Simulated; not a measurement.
# Sr2H2I2, revPBE: a self-consistent calculation at fixed positions

Program: an electronic-structure code (development build), plane waves with its own PAW datasets. The cell is strained, with displaced atoms. It was generated, and needn't be a real material.

## Input

Lengths are in Å, energies in eV and positions fractional. Keys for the starting density, mixing and convergence are left out.

```yaml
crystal:
  lattice:
    - [4.399574, 0.145725, -0.018889]
    - [0.145725, 4.371021, 0.055101]
    - [-0.036517, 0.106521, 8.559943]
  atoms:
    - { symbol: Sr, position: [0.997786, 0.50552, 0.203697] }
    - { symbol: Sr, position: [0.49281, 0.996444, 0.800402] }
    - { symbol: H, position: [0.005609, 0.991767, 0.998073] }
    - { symbol: H, position: [0.503534, 0.497948, 0.999749] }
    - { symbol: I, position: [0.014145, 0.507068, 0.697562] }
    - { symbol: I, position: [0.495084, 0.011425, 0.296388] }
kpoints:
  mp_grid: { grid: [4, 4, 2], shift: [0.5, 0.0, 0.5] }
magnetization:
  spin_polarized: false
scf:
  occupations: { method: cold, width: 0.0163 }
  lower_state_search: "off"
hamiltonian:
  pseudopotentials: { kind: paw }
  xc: revpbe
basis:
  ecutwfc: 420
```

## Result

- Free energy: -22174.4438 eV per cell, -3695.7406 eV per atom (its zero depends on the PAW datasets)
- Energy extrapolated to zero smearing: -22174.4438 eV per cell
- Valence electrons: 56
- k-points at the start of the run: 16
- Spin: not polarised

Electrons near each atom are the smooth valence density's integral over a sphere (radii in Å: Sr 1.40, H 0.66, I 1.40). The spheres may overlap, only waves up to 11 Å⁻¹ are summed, and the values aren't ionic charges.

| Atom | Electrons |
|---|---|
| Sr 1 | 8.00 |
| Sr 2 | 7.99 |
| H 3 | 0.61 |
| H 4 | 0.61 |
| I 5 | 15.21 |
| I 6 | 15.22 |

Long-wave Fourier components of the smooth valence density, as its integral over the cell times exp(-iG·r), in electrons:

| h k l | d, Å | Re | Im |
|---|---|---|---|
| 0 0 1 | 8.558 | -2.26 | -0.23 |
| 1 0 0 | 4.392 | -0.04 | -1.80 |
| 0 1 0 | 4.363 | -0.02 | 0.06 |
| 0 0 2 | 4.279 | -29.5 | -0.50 |
| 0 1 1 | 3.928 | -0.71 | -11.8 |
| 1 0 -1 | 3.923 | -1.60 | -11.7 |
| 1 0 1 | 3.892 | 0.44 | 12.4 |
| 0 1 -1 | 3.847 | 1.88 | 12.2 |
| 1 1 0 | 3.204 | -29.5 | 1.63 |
| 0 1 2 | 3.095 | 0.42 | 17.7 |
| 1 0 -2 | 3.080 | 0.57 | 18.6 |
| 1 0 2 | 3.050 | 0.12 | -16.2 |
| 0 1 -2 | 3.017 | -1.02 | -17.1 |
| 1 1 1 | 3.012 | 4.57 | -0.37 |

This state isn't known to be the ground state.
